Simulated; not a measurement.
# Ag2Pb4, HSE06: a self-consistent calculation at fixed positions

Program: an electronic-structure code (development build), plane waves with its own PAW datasets. The cell is a known structure type with other elements put in, at an estimated volume, with no exact symmetry. It was generated, and needn't be a real material.

## Input

Lengths are in Å, energies in eV and positions fractional. Keys for the starting density, mixing and convergence are left out.

```yaml
crystal:
  lattice:
    - [-0.00106913, -0.00079517, 5.88263184]
    - [3.60570085, -3.60575723, 2.94114828]
    - [3.60603415, 3.60502139, -2.94245873]
  atoms:
    - { symbol: Ag, position: [0.250702, 0.986713, 0.992678] }
    - { symbol: Ag, position: [0.767548, 0.006227, 0.010259] }
    - { symbol: Pb, position: [0.656037, 0.506875, 0.806573] }
    - { symbol: Pb, position: [0.150914, 0.192843, 0.511538] }
    - { symbol: Pb, position: [0.347451, 0.498471, 0.185555] }
    - { symbol: Pb, position: [0.861263, 0.797838, 0.513218] }
kpoints:
  mp_grid: { grid: [3, 2, 2], shift: [0, 0, 0] }
magnetization:
  spin_polarized: false
scf:
  occupations: { method: fermi_dirac }
hamiltonian:
  pseudopotentials: { kind: paw }
  xc: hse06
basis:
  ecutwfc: 420
```

## Result

The hybrid ran on the mesh above. Its free energy and density were then corrected to a 4×4×4 mesh, by adding the change that a PBE run showed between the two meshes.

- Free energy: -62827.7026 eV per cell, -10471.2838 eV per atom (its zero depends on the PAW datasets)
- Valence electrons: 94
- k-points at the start of the run: 8
- Spin: not polarised

Electrons near each atom are the smooth valence density's integral over a sphere (radii in Å: Ag 1.40, Pb 1.40). The spheres may overlap, only waves up to 11 Å⁻¹ are summed, and the values aren't ionic charges.

| Atom | Electrons |
|---|---|
| Ag 1 | 18.08 |
| Ag 2 | 18.07 |
| Pb 3 | 11.98 |
| Pb 4 | 11.98 |
| Pb 5 | 11.98 |
| Pb 6 | 11.98 |

Long-wave Fourier components of the smooth valence density, as its integral over the cell times exp(-iG·r), in electrons:

| h k l | d, Å | Re | Im |
|---|---|---|---|
| 0 1 0 | 5.099 | 17.8 | 1.29 |
| 0 0 1 | 5.098 | 18.9 | 1.60 |
| 1 0 -1 | 4.559 | -1.19 | -0.90 |
| 1 1 -1 | 4.559 | 1.33 | 1.36 |
| 1 1 0 | 4.558 | 3.50 | -0.33 |
| 1 0 0 | 4.557 | 2.65 | -0.45 |
| 0 1 1 | 3.606 | 15.4 | 0.60 |
| 0 1 -1 | 3.605 | 16.7 | 0.54 |
| 2 1 -1 | 2.941 | 4.53 | 1.58 |
| 1 -1 -1 | 2.828 | -22.3 | 0.11 |
| 1 0 -2 | 2.828 | 20.7 | 0.22 |
| 1 1 -2 | 2.828 | -21.2 | -0.09 |
| 1 2 -1 | 2.828 | 24.8 | 0.74 |
| 1 2 0 | 2.828 | -16.6 | 0.00 |

This state isn't known to be the ground state.
